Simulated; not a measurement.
# Nb6Sn2, a composed functional: a self-consistent calculation at fixed positions

Program: an electronic-structure code (development build), plane waves with its own PAW datasets. The cell matches entry 1538679 of the Crystallography Open Database, at 0.967 times its volume per atom.

## Input

Lengths are in Å, energies in eV and positions fractional. Keys for the starting density, mixing and convergence are left out.

```yaml
crystal:
  lattice:
    - [5.22364499, 0.0, 0.0]
    - [0.0, 5.22364499, 0.0]
    - [0.0, 0.0, 5.22364499]
  atoms:
    - { symbol: Nb, position: [0.25, 0.0, 0.5] }
    - { symbol: Nb, position: [0.5, 0.75, 0.0] }
    - { symbol: Nb, position: [0.75, 0.0, 0.5] }
    - { symbol: Nb, position: [0.5, 0.25, 0.0] }
    - { symbol: Nb, position: [0.0, 0.5, 0.75] }
    - { symbol: Nb, position: [0.0, 0.5, 0.25] }
    - { symbol: Sn, position: [0.0, 0.0, 0.0] }
    - { symbol: Sn, position: [0.5, 0.5, 0.5] }
kpoints:
  mp_grid: { grid: [4, 4, 4], shift: [0.0, 0.0, 0.0] }
magnetization:
  spin_polarized: false
scf:
  occupations: { method: cold, width: 0.2373 }
  lower_state_search: "off"
hamiltonian:
  pseudopotentials: { kind: paw }
  xc:
    exchange: { pbe: { weight: 1.0, kappa: 0.615, mu: 0.2669 } }
    correlation: pbe
basis:
  ecutwfc: 420
```

## Result

- Free energy: -39574.4407 eV per cell, -4946.8051 eV per atom (its zero depends on the PAW datasets)
- Energy extrapolated to zero smearing: -39574.4430 eV per cell
- Valence electrons: 106
- k-points at the start of the run: 10
- Spin: not polarised

Electrons near each atom are the smooth valence density's integral over a sphere (radii in Å: Nb 1.40, Sn 1.40). The spheres may overlap, only waves up to 11 Å⁻¹ are summed, and the values aren't ionic charges.

| Atom | Electrons |
|---|---|
| Nb 1 | 11.54 |
| Nb 2 | 11.54 |
| Nb 3 | 11.54 |
| Nb 4 | 11.54 |
| Nb 5 | 11.54 |
| Nb 6 | 11.54 |
| Sn 7 | 12.69 |
| Sn 8 | 12.69 |

Long-wave Fourier components of the smooth valence density, as its integral over the cell times exp(-iG·r), in electrons:

| h k l | d, Å | Re | Im |
|---|---|---|---|
| 0 1 1 | 3.694 | 2.46 | 0.00 |
| 0 1 -1 | 3.694 | 2.46 | 0.00 |
| 1 0 1 | 3.694 | 2.46 | 0.00 |
| 1 0 -1 | 3.694 | 2.46 | 0.00 |
| 1 1 0 | 3.694 | 2.46 | 0.00 |
| 1 -1 0 | 3.694 | 2.46 | 0.00 |
| 0 0 2 | 2.612 | 25.8 | 0.00 |
| 0 2 0 | 2.612 | 25.8 | 0.00 |
| 2 0 0 | 2.612 | 25.8 | 0.00 |
| 0 1 2 | 2.336 | 19.3 | 0.00 |
| 0 1 -2 | 2.336 | 19.3 | 0.00 |
| 0 2 1 | 2.336 | -19.3 | 0.00 |
| 0 2 -1 | 2.336 | -19.3 | 0.00 |
| 1 0 2 | 2.336 | -19.3 | 0.00 |

This state isn't known to be the ground state.
